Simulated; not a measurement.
# In2Ag2Se4, r2SCAN: a self-consistent calculation at fixed positions

Program: an electronic-structure code (development build), plane waves with its own PAW datasets. The cell matches entry 1542210 of the Crystallography Open Database, at 1.018 times its volume per atom.

## Input

Lengths are in Å, energies in eV and positions fractional. Keys for the starting density, mixing and convergence are left out.

```yaml
crystal:
  lattice:
    - [0.0, 6.125328, 0.0]
    - [6.125328, 0.0, 0.0]
    - [3.062664, 3.062664, -5.868848]
  atoms:
    - { symbol: In, position: [0.5, 0.5, 0.0] }
    - { symbol: In, position: [0.25, 0.75, 0.5] }
    - { symbol: Ag, position: [0.0, 0.0, 0.0] }
    - { symbol: Ag, position: [0.75, 0.25, 0.5] }
    - { symbol: Se, position: [0.375, 0.375, 0.75] }
    - { symbol: Se, position: [0.625, 0.125, 0.25] }
    - { symbol: Se, position: [0.875, 0.875, 0.75] }
    - { symbol: Se, position: [0.125, 0.625, 0.25] }
kpoints:
  mp_grid: { grid: [4, 4, 3], shift: [0.5, 0.5, 0.0] }
magnetization:
  spin_polarized: false
scf:
  occupations: { method: fermi_dirac }
  lower_state_search: "off"
hamiltonian:
  pseudopotentials: { kind: paw }
  xc: r2scan
basis:
  ecutwfc: 500
```

## Result

- Free energy: -48348.2880 eV per cell, -6043.5360 eV per atom (its zero depends on the PAW datasets)
- Energy extrapolated to zero smearing: -48348.2877 eV per cell
- Valence electrons: 128
- k-points at the start of the run: 16
- Spin: not polarised

Electrons near each atom are the smooth valence density's integral over a sphere (radii in Å: In 1.40, Ag 1.40, Se 1.40). The spheres may overlap, only waves up to 11 Å⁻¹ are summed, and the values aren't ionic charges.

| Atom | Electrons |
|---|---|
| In 1 | 11.46 |
| In 2 | 11.46 |
| Ag 3 | 18.12 |
| Ag 4 | 18.12 |
| Se 5 | 15.11 |
| Se 6 | 15.11 |
| Se 7 | 15.11 |
| Se 8 | 15.11 |

Long-wave Fourier components of the smooth valence density, as its integral over the cell times exp(-iG·r), in electrons:

| h k l | d, Å | Re | Im |
|---|---|---|---|
| 0 1 0 | 5.430 | 6.00 | -6.00 |
| 0 1 1 | 5.430 | 6.00 | 6.00 |
| 1 0 0 | 5.430 | 6.00 | 6.00 |
| 1 0 1 | 5.430 | 6.00 | -6.00 |
| 1 1 0 | 3.485 | 44.7 | 47.7 |
| 1 1 2 | 3.485 | 44.7 | -47.7 |
| 1 -1 1 | 3.485 | 44.7 | 47.7 |
| 1 -1 -1 | 3.485 | 44.7 | -47.7 |
| 0 1 2 | 3.297 | 5.45 | -5.45 |
| 0 1 -1 | 3.297 | 5.45 | 5.45 |
| 1 0 2 | 3.297 | 5.45 | 5.45 |
| 1 0 -1 | 3.297 | 5.45 | -5.45 |
| 0 2 1 | 3.063 | -3.14 | 0.00 |
| 2 0 1 | 3.063 | -3.14 | 0.00 |

This state isn't known to be the ground state.
